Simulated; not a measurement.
# Tm2B4Co6, PBE +U: a self-consistent calculation at fixed positions

Program: an electronic-structure code (development build), plane waves with its own PAW datasets. The cell matches entry 1510625 of the Crystallography Open Database, at 1.050 times its volume per atom.

## Input

Lengths are in Å, energies in eV and positions fractional. Keys for the starting density, mixing and convergence are left out.

```yaml
crystal:
  lattice:
    - [2.53609734, 4.39264661, 0.0]
    - [-2.53609734, 4.39264661, 3.06811375]
    - [5.07219467, 0.0, 3.06811375]
  atoms:
    - { symbol: Tm, position: [0.0, 0.0, 0.0], spin: 2.0 }
    - { symbol: Tm, position: [0.5, 0.5, 0.5], spin: -2.0 }
    - { symbol: B, position: [0.0, 0.6667, 0.3333] }
    - { symbol: B, position: [0.5, 0.1667, 0.8333] }
    - { symbol: B, position: [0.49995, 0.83335, 0.16665] }
    - { symbol: B, position: [0.99995, 0.33335, 0.66665] }
    - { symbol: Co, position: [0.0, 0.0, 0.5], spin: 3.0 }
    - { symbol: Co, position: [0.5, 0.5, 0.0], spin: -3.0 }
    - { symbol: Co, position: [0.25, 0.25, 0.25], spin: 3.0 }
    - { symbol: Co, position: [0.75, 0.75, 0.75], spin: -3.0 }
    - { symbol: Co, position: [0.0, 0.5, 0.0], spin: 3.0 }
    - { symbol: Co, position: [0.5, 0.0, 0.5], spin: -3.0 }
kpoints:
  mp_grid: { grid: [5, 4, 4], shift: [0.5, 0.5, 0.5] }
magnetization:
  spin_polarized: true
scf:
  occupations: { method: fermi_dirac }
hamiltonian:
  pseudopotentials: { kind: paw }
  xc: pbe
  hubbard:
    projectors: all-electron-ortho-atomic
    sites:
      - { species: Co, l: d, u_eff: 3.75 }
      - { species: Tm, l: f, u_eff: 3.13 }
basis:
  ecutwfc: 420
```

## Result

- Free energy: -57191.0723 eV per cell, -4765.9227 eV per atom (its zero depends on the PAW datasets)
- Energy extrapolated to zero smearing: -57190.9602 eV per cell
- Valence electrons: 160
- k-points at the start of the run: 40
- Spin: collinear
- Total spin moment of the cell: about -1.5 μB

Electrons near each atom are the smooth valence density's integral over a sphere (radii in Å: Tm 1.40, B 1.15, Co 1.39). The spheres may overlap, only waves up to 11 Å⁻¹ are summed, and the values aren't ionic charges. The spin moments are the program's own, from other spheres that don't overlap.

| Atom | Electrons | Spin moment, μB |
|---|---|---|
| Tm 1 | 20.88 | -1.68 |
| Tm 2 | 20.88 | -1.68 |
| B 3 | 2.87 | -0.03 |
| B 4 | 2.87 | -0.03 |
| B 5 | 2.87 | -0.03 |
| B 6 | 2.87 | -0.03 |
| Co 7 | 17.16 | -1.32 |
| Co 8 | 17.16 | -1.31 |
| Co 9 | 17.17 | 1.20 |
| Co 10 | 17.17 | 1.20 |
| Co 11 | 17.17 | 1.20 |
| Co 12 | 17.17 | 1.21 |

Long-wave Fourier components of the smooth valence density, as its integral over the cell times exp(-iG·r), in electrons:

| h k l | d, Å | Re | Im |
|---|---|---|---|
| 1 0 1 | 4.393 | 4.06 | 0.00 |
| 0 1 -1 | 4.393 | 4.06 | 0.00 |
| 1 1 0 | 4.393 | 3.99 | 0.00 |
| 0 1 1 | 3.068 | -39.0 | 0.00 |
| 1 -1 2 | 2.536 | 8.98 | 0.00 |
| 2 1 1 | 2.536 | 8.87 | 0.00 |
| 1 2 -1 | 2.536 | 8.87 | 0.00 |
| 1 -1 0 | 2.515 | 48.7 | 0.00 |
| 0 2 0 | 2.515 | 48.7 | 0.00 |
| 1 1 2 | 2.515 | 48.7 | 0.00 |
| 0 0 2 | 2.515 | 48.7 | 0.00 |
| 1 2 1 | 2.515 | 48.8 | 0.00 |
| 1 0 -1 | 2.515 | 48.8 | 0.00 |
| 2 0 2 | 2.196 | 85.7 | 0.00 |

This state isn't known to be the ground state. An open f shell has many self-consistent states, and a run often ends in a higher one.
